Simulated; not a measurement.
# AgCl6, r2SCAN0: a self-consistent calculation at fixed positions

Program: an electronic-structure code (development build), plane waves with its own PAW datasets. The system is an isolated atom, molecule or cluster in a periodic box.

## Input

Lengths are in Å, energies in eV and positions fractional. Keys for the starting density, mixing and convergence are left out.

```yaml
crystal:
  lattice:
    - [13.872819, 0.0, 0.0]
    - [0.0, 13.872819, 0.0]
    - [0.0, 0.0, 13.872819]
  atoms:
    - { symbol: Ag, position: [0.5, 0.5, 0.5] }
    - { symbol: Cl, position: [0.67318935, 0.5, 0.5] }
    - { symbol: Cl, position: [0.5, 0.67318935, 0.5] }
    - { symbol: Cl, position: [0.32681065, 0.5, 0.5] }
    - { symbol: Cl, position: [0.5, 0.32681065, 0.5] }
    - { symbol: Cl, position: [0.5, 0.5, 0.67318935] }
    - { symbol: Cl, position: [0.5, 0.5, 0.32681065] }
kpoints:
  mp_grid: { grid: [1, 1, 1], shift: [0, 0, 0] }
magnetization:
  spin_polarized: true
scf:
  occupations: { method: gaussian, width: 0.0435 }
hamiltonian:
  pseudopotentials: { kind: paw }
  xc: r2scan0
basis:
  ecutwfc: 500
```

## Result

- Free energy: -14099.5175 eV per cell, -2014.2168 eV per atom (its zero depends on the PAW datasets)
- Energy extrapolated to zero smearing: -14099.5007 eV per cell
- Valence electrons: 61
- k-points at the start of the run: 1
- Spin: collinear
- Total spin moment of the cell: about 1.0 μB

Electrons near each atom are the smooth valence density's integral over a sphere (radii in Å: Ag 1.40, Cl 1.28). The spheres may overlap, only waves up to 11 Å⁻¹ are summed, and the values aren't ionic charges. The spin moments are the program's own, from other spheres that don't overlap.

| Atom | Electrons | Spin moment, μB |
|---|---|---|
| Ag 1 | 18.12 | -0.02 |
| Cl 2 | 6.01 | 0.14 |
| Cl 3 | 6.01 | 0.14 |
| Cl 4 | 6.01 | 0.14 |
| Cl 5 | 6.01 | 0.14 |
| Cl 6 | 6.01 | 0.14 |
| Cl 7 | 6.01 | 0.14 |

Long-wave Fourier components of the smooth valence density, as its integral over the cell times exp(-iG·r), in electrons:

| h k l | d, Å | Re | Im |
|---|---|---|---|
| 0 0 1 | 13.873 | -51.8 | 0.00 |
| 0 1 0 | 13.873 | -51.8 | 0.00 |
| 1 0 0 | 13.873 | -51.8 | 0.00 |
| 0 1 1 | 9.810 | 43.3 | 0.00 |
| 0 1 -1 | 9.810 | 43.3 | 0.00 |
| 1 0 1 | 9.810 | 43.3 | 0.00 |
| 1 0 -1 | 9.810 | 43.3 | 0.00 |
| 1 1 0 | 9.810 | 43.3 | 0.00 |
| 1 -1 0 | 9.810 | 43.3 | 0.00 |
| 1 1 1 | 8.009 | -35.3 | 0.00 |
| 1 1 -1 | 8.009 | -35.3 | 0.00 |
| 1 -1 1 | 8.009 | -35.3 | 0.00 |
| 1 -1 -1 | 8.009 | -35.3 | 0.00 |
| 0 0 2 | 6.936 | 34.6 | 0.00 |

A later search on this cell and these settings reached a state 87 meV per atom lower, so the state above isn't the ground state.
